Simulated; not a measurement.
# NaNbO3, a composed functional: a self-consistent calculation at fixed positions

Program: an electronic-structure code (development build), plane waves with its own PAW datasets. The cell is strained, with displaced atoms. It was generated, and needn't be a real material.

## Input

Lengths are in Å, energies in eV and positions fractional. Keys for the starting density, mixing and convergence are left out.

```yaml
crystal:
  lattice:
    - [3.969655, 0.258106, 0.07482]
    - [0.258106, 4.026238, 0.061512]
    - [0.07482, 0.061512, 3.900344]
  atoms:
    - { symbol: Na, position: [0.936588, 0.004974, 0.022419] }
    - { symbol: Nb, position: [0.525441, 0.480765, 0.517494] }
    - { symbol: O, position: [0.54189, 0.546366, 0.97657] }
    - { symbol: O, position: [0.024506, 0.502732, 0.459165] }
    - { symbol: O, position: [0.451744, 0.998713, 0.520751] }
kpoints:
  mp_grid: { grid: [3, 3, 3], shift: [0, 0, 0] }
magnetization:
  spin_polarized: false
scf:
  occupations: { method: fermi_dirac }
hamiltonian:
  pseudopotentials: { kind: paw }
  xc: { preset: r2scan0, exx: 0.346 }
basis:
  ecutwfc: 500
```

## Result

The hybrid ran on the mesh above. Its free energy and density were then corrected to a 5×5×5 mesh, by adding the change that an r2SCAN run showed between the two meshes.

- Free energy: -7759.3990 eV per cell, -1551.8798 eV per atom (its zero depends on the PAW datasets)
- Valence electrons: 40
- k-points at the start of the run: 14
- Spin: not polarised

Electrons near each atom are the smooth valence density's integral over a sphere (radii in Å: Na 1.40, Nb 1.40, O 0.95). The spheres may overlap, only waves up to 11 Å⁻¹ are summed, and the values aren't ionic charges.

| Atom | Electrons |
|---|---|
| Na 1 | 8.24 |
| Nb 2 | 11.87 |
| O 3 | 5.87 |
| O 4 | 5.81 |
| O 5 | 5.78 |

Long-wave Fourier components of the smooth valence density, as the integral over the cell of the density times exp(-iG·r), in electrons:

| h k l | d, Å | Re | Im |
|---|---|---|---|
| 0 1 0 | 4.000 | -5.94 | 0.41 |
| 1 0 0 | 3.943 | -6.25 | 3.15 |
| 0 0 1 | 3.897 | -5.98 | 0.01 |
| 1 1 0 | 3.007 | 7.64 | -0.86 |
| 0 1 1 | 2.830 | 8.03 | 1.12 |
| 1 0 1 | 2.822 | 7.69 | 0.80 |
| 0 1 -1 | 2.754 | 8.11 | 2.17 |
| 1 0 -1 | 2.724 | 7.36 | 8.23 |
| 1 -1 0 | 2.644 | 7.20 | 0.49 |
| 1 1 1 | 2.437 | 12.1 | 1.63 |
| 1 1 -1 | 2.328 | 9.93 | 0.17 |
| 1 -1 1 | 2.194 | 11.6 | 4.89 |
| 1 -1 -1 | 2.183 | 10.2 | 3.47 |
| 0 2 0 | 2.000 | 17.7 | -1.16 |

This state isn't known to be the ground state.
